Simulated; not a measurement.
# Pd2SnTm, r2SCAN: a self-consistent calculation at fixed positions

Program: an electronic-structure code (development build), plane waves with its own PAW datasets. The cell matches entry 1522425 of the Crystallography Open Database, at 0.993 times its volume per atom.

## Input

Lengths are in Å, energies in eV and positions fractional. Keys for the starting density, mixing and convergence are left out.

```yaml
crystal:
  lattice:
    - [0.0, 3.361771, 3.361771]
    - [3.361771, 0.0, 3.361771]
    - [3.361771, 3.361771, 0.0]
  atoms:
    - { symbol: Pd, position: [0.25, 0.25, 0.25] }
    - { symbol: Pd, position: [0.75, 0.75, 0.75] }
    - { symbol: Sn, position: [0.0, 0.0, 0.0] }
    - { symbol: Tm, position: [0.5, 0.5, 0.5] }
kpoints:
  mp_grid: { grid: [5, 5, 5], shift: [0.0, 0.0, 0.0] }
magnetization:
  spin_polarized: false
scf:
  occupations: { method: fermi_dirac }
  lower_state_search: "off"
hamiltonian:
  pseudopotentials: { kind: paw }
  xc: r2scan
basis:
  ecutwfc: 500
```

## Result

- Free energy: -32935.3175 eV per cell, -8233.8294 eV per atom (its zero depends on the PAW datasets)
- Energy extrapolated to zero smearing: -32935.1296 eV per cell
- Valence electrons: 73
- k-points at the start of the run: 10
- Spin: not polarised

Electrons near each atom are the smooth valence density's integral over a sphere (radii in Å: Pd 1.40, Sn 1.40, Tm 1.40). The spheres may overlap, only waves up to 11 Å⁻¹ are summed, and the values aren't ionic charges.

| Atom | Electrons |
|---|---|
| Pd 1 | 17.35 |
| Pd 2 | 17.35 |
| Sn 3 | 12.29 |
| Tm 4 | 20.94 |

Long-wave Fourier components of the smooth valence density, as its integral over the cell times exp(-iG·r), in electrons:

| h k l | d, Å | Re | Im |
|---|---|---|---|
| 0 0 1 | 3.882 | -8.04 | 0.00 |
| 0 1 0 | 3.882 | -8.04 | 0.00 |
| 1 0 0 | 3.882 | -8.04 | 0.00 |
| 1 1 1 | 3.882 | -8.04 | 0.00 |
| 0 1 1 | 3.362 | 0.29 | 0.00 |
| 1 0 1 | 3.362 | 0.29 | 0.00 |
| 1 1 0 | 3.362 | 0.29 | 0.00 |
| 0 1 -1 | 2.377 | 38.6 | 0.00 |
| 1 0 -1 | 2.377 | 38.6 | 0.00 |
| 1 1 2 | 2.377 | 38.6 | 0.00 |
| 1 -1 0 | 2.377 | 38.6 | 0.00 |
| 1 2 1 | 2.377 | 38.6 | 0.00 |
| 2 1 1 | 2.377 | 38.6 | 0.00 |
| 0 1 2 | 2.027 | -6.49 | 0.00 |

A later search on this cell and these settings reached a state 3.2 meV per atom lower, so the state above isn't the ground state.
